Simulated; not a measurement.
# Bi2I6, PBE: a self-consistent calculation at fixed positions

Program: an electronic-structure code (development build), plane waves with its own PAW datasets. The cell is strained, with displaced atoms. It was generated, and needn't be a real material.

## Input

Lengths are in Å, energies in eV and positions fractional. Keys for the starting density, mixing and convergence are left out.

```yaml
crystal:
  lattice:
    - [3.624754, 6.284619, 0.034784]
    - [-3.804907, 6.388631, -0.010739]
    - [0.101879, -4.211661, 6.732016]
  atoms:
    - { symbol: Bi, position: [0.159788, 0.179034, 0.503176] }
    - { symbol: Bi, position: [0.809719, 0.842891, 0.494282] }
    - { symbol: I, position: [0.405899, 0.092687, 0.230796] }
    - { symbol: I, position: [0.760687, 0.417573, 0.257162] }
    - { symbol: I, position: [0.067869, 0.745346, 0.243303] }
    - { symbol: I, position: [0.551876, 0.944584, 0.772653] }
    - { symbol: I, position: [0.236235, 0.585123, 0.740103] }
    - { symbol: I, position: [0.939539, 0.25554, 0.770432] }
kpoints:
  mp_grid: { grid: [3, 3, 3], shift: [0.5, 0.5, 0.0] }
magnetization:
  spin_polarized: false
scf:
  occupations: { method: fermi_dirac }
  lower_state_search: "off"
hamiltonian:
  pseudopotentials: { kind: paw }
  xc: pbe
basis:
  ecutwfc: 420
```

## Result

- Free energy: -69873.5428 eV per cell, -8734.1928 eV per atom (its zero depends on the PAW datasets)
- Energy extrapolated to zero smearing: -69873.5428 eV per cell
- Valence electrons: 132
- k-points at the start of the run: 14
- Spin: not polarised

Electrons near each atom are the smooth valence density's integral over a sphere (radii in Å: Bi 1.40, I 1.40). The spheres may overlap, only waves up to 11 Å⁻¹ are summed, and the values aren't ionic charges.

| Atom | Electrons |
|---|---|
| Bi 1 | 12.73 |
| Bi 2 | 12.66 |
| I 3 | 15.08 |
| I 4 | 15.12 |
| I 5 | 15.09 |
| I 6 | 15.09 |
| I 7 | 15.10 |
| I 8 | 15.10 |

Long-wave Fourier components of the smooth valence density, as the integral over the cell of the density times exp(-iG·r), in electrons:

| h k l | d, Å | Re | Im |
|---|---|---|---|
| 0 0 1 | 6.740 | -20.6 | -0.35 |
| 0 1 0 | 6.162 | 11.9 | -3.69 |
| 1 0 0 | 6.062 | 14.3 | -3.05 |
| 1 1 -1 | 6.038 | 8.25 | -0.48 |
| 0 1 -1 | 5.482 | -9.05 | -2.15 |
| 1 1 0 | 5.378 | -18.7 | -1.03 |
| 1 0 -1 | 5.335 | -17.1 | 0.59 |
| 1 0 1 | 3.974 | -5.31 | -1.57 |
| 0 1 1 | 3.970 | -3.95 | 0.49 |
| 1 1 -2 | 3.943 | -11.8 | 0.22 |
| 1 2 -1 | 3.716 | -16.5 | 0.32 |
| 1 -1 0 | 3.713 | -18.6 | -0.51 |
| 2 1 -1 | 3.627 | -13.7 | 1.00 |
| 0 1 -2 | 3.445 | 7.79 | 0.10 |

This state isn't known to be the ground state.
